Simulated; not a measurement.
# Zr3SnO, PBEsol: a self-consistent calculation at fixed positions

Program: an electronic-structure code (development build), plane waves with its own PAW datasets. The cell is a known structure type with other elements put in, at an estimated volume. It was generated, and needn't be a real material.

## Input

Lengths are in Å, energies in eV and positions fractional. Keys for the starting density, mixing and convergence are left out.

```yaml
crystal:
  lattice:
    - [4.414664, 0.0, 0.0]
    - [0.0, 4.414664, 0.0]
    - [0.0, 0.0, 4.414664]
  atoms:
    - { symbol: Zr, position: [0.5, 0.0, 0.0] }
    - { symbol: Zr, position: [0.0, 0.5, 0.0] }
    - { symbol: Zr, position: [0.0, 0.0, 0.5] }
    - { symbol: Sn, position: [0.5, 0.5, 0.5] }
    - { symbol: O, position: [0.0, 0.0, 0.0] }
kpoints:
  mp_grid: { grid: [4, 4, 4], shift: [0.5, 0.5, 0.5] }
magnetization:
  spin_polarized: false
scf:
  occupations: { method: fermi_dirac }
  lower_state_search: "off"
hamiltonian:
  pseudopotentials: { kind: paw }
  xc: pbesol
basis:
  ecutwfc: 420
```

## Result

- Free energy: -18900.5954 eV per cell, -3780.1191 eV per atom (its zero depends on the PAW datasets)
- Energy extrapolated to zero smearing: -18900.4864 eV per cell
- Valence electrons: 56
- k-points at the start of the run: 4
- Spin: not polarised

Electrons near each atom are the smooth valence density's integral over a sphere (radii in Å: Zr 1.40, Sn 1.40, O 0.95). The spheres may overlap, only waves up to 11 Å⁻¹ are summed, and the values aren't ionic charges.

| Atom | Electrons |
|---|---|
| Zr 1 | 10.31 |
| Zr 2 | 10.31 |
| Zr 3 | 10.31 |
| Sn 4 | 12.47 |
| O 5 | 5.82 |

Long-wave Fourier components of the smooth valence density, as its integral over the cell times exp(-iG·r), in electrons:

| h k l | d, Å | Re | Im |
|---|---|---|---|
| 0 0 1 | 4.415 | 2.92 | 0.00 |
| 0 1 0 | 4.415 | 2.92 | 0.00 |
| 1 0 0 | 4.415 | 2.92 | 0.00 |
| 0 1 1 | 3.122 | 6.69 | 0.00 |
| 0 1 -1 | 3.122 | 6.69 | 0.00 |
| 1 0 1 | 3.122 | 6.69 | 0.00 |
| 1 0 -1 | 3.122 | 6.69 | 0.00 |
| 1 1 0 | 3.122 | 6.69 | 0.00 |
| 1 -1 0 | 3.122 | 6.69 | 0.00 |
| 1 1 1 | 2.549 | -17.4 | 0.00 |
| 1 1 -1 | 2.549 | -17.4 | 0.00 |
| 1 -1 1 | 2.549 | -17.4 | 0.00 |
| 1 -1 -1 | 2.549 | -17.4 | 0.00 |
| 0 0 2 | 2.207 | 20.7 | 0.00 |

This state isn't known to be the ground state.
